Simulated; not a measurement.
# W2Fe2O8, r2SCAN: a self-consistent calculation at fixed positions

Program: an electronic-structure code (development build), plane waves with its own PAW datasets. The cell is strained, with displaced atoms. It was generated, and needn't be a real material.

## Input

Lengths are in Å, energies in eV and positions fractional. Keys for the starting density, mixing and convergence are left out.

```yaml
crystal:
  lattice:
    - [4.779776, 0.016372, -0.023195]
    - [0.019715, 5.771232, -0.043415]
    - [-0.039111, -0.037773, 4.996496]
  atoms:
    - { symbol: W, position: [0.029277, 0.164131, 0.2171] }
    - { symbol: W, position: [0.990943, 0.776899, 0.769136] }
    - { symbol: Fe, position: [0.507519, 0.339899, 0.769319] }
    - { symbol: Fe, position: [0.524072, 0.720467, 0.25974] }
    - { symbol: O, position: [0.145277, 0.164642, 0.615279] }
    - { symbol: O, position: [0.795086, 0.098881, 0.897106] }
    - { symbol: O, position: [0.815363, 0.907363, 0.4201] }
    - { symbol: O, position: [0.236342, 0.922634, 0.098456] }
    - { symbol: O, position: [0.258895, 0.374991, 0.101036] }
    - { symbol: O, position: [0.728568, 0.412786, 0.380235] }
    - { symbol: O, position: [0.703497, 0.617107, 0.917899] }
    - { symbol: O, position: [0.231181, 0.659168, 0.528244] }
kpoints:
  mp_grid: { grid: [4, 3, 4], shift: [0.5, 0.5, 0.5] }
magnetization:
  spin_polarized: false
scf:
  occupations: { method: fermi_dirac }
  lower_state_search: "off"
hamiltonian:
  pseudopotentials: { kind: paw }
  xc: r2scan
basis:
  ecutwfc: 500
```

## Result

- Free energy: -34309.7925 eV per cell, -2859.1494 eV per atom (its zero depends on the PAW datasets)
- Energy extrapolated to zero smearing: -34309.7508 eV per cell
- Valence electrons: 108
- k-points at the start of the run: 24
- Spin: not polarised

Electrons near each atom are the smooth valence density's integral over a sphere (radii in Å: W 1.40, Fe 1.40, O 0.95). The spheres may overlap, only waves up to 11 Å⁻¹ are summed, and the values aren't ionic charges.

| Atom | Electrons |
|---|---|
| W 1 | 13.38 |
| W 2 | 12.89 |
| Fe 3 | 15.45 |
| Fe 4 | 15.93 |
| O 5 | 5.63 |
| O 6 | 5.73 |
| O 7 | 5.75 |
| O 8 | 5.87 |
| O 9 | 5.81 |
| O 10 | 5.58 |
| O 11 | 5.80 |
| O 12 | 5.76 |

Long-wave Fourier components of the smooth valence density, as the integral over the cell of the density times exp(-iG·r), in electrons:

| h k l | d, Å | Re | Im |
|---|---|---|---|
| 0 1 0 | 5.771 | -1.47 | 2.43 |
| 0 0 1 | 4.996 | 3.73 | -2.17 |
| 1 0 0 | 4.779 | -1.39 | 1.79 |
| 0 1 -1 | 3.805 | -6.58 | 0.59 |
| 0 1 1 | 3.749 | 9.49 | -9.24 |
| 1 1 0 | 3.693 | 16.9 | -4.15 |
| 1 -1 0 | 3.669 | 24.8 | 0.72 |
| 1 0 -1 | 3.475 | 0.41 | -1.98 |
| 1 0 1 | 3.432 | -4.68 | 1.63 |
| 1 1 -1 | 2.998 | 30.3 | -5.37 |
| 1 -1 -1 | 2.957 | -24.1 | -3.07 |
| 1 -1 1 | 2.957 | 31.5 | -2.09 |
| 1 1 1 | 2.943 | -32.8 | 2.56 |
| 0 2 0 | 2.885 | -20.6 | 1.98 |

This state isn't known to be the ground state. Spin polarisation was switched off, and a magnetic state may lie much lower.
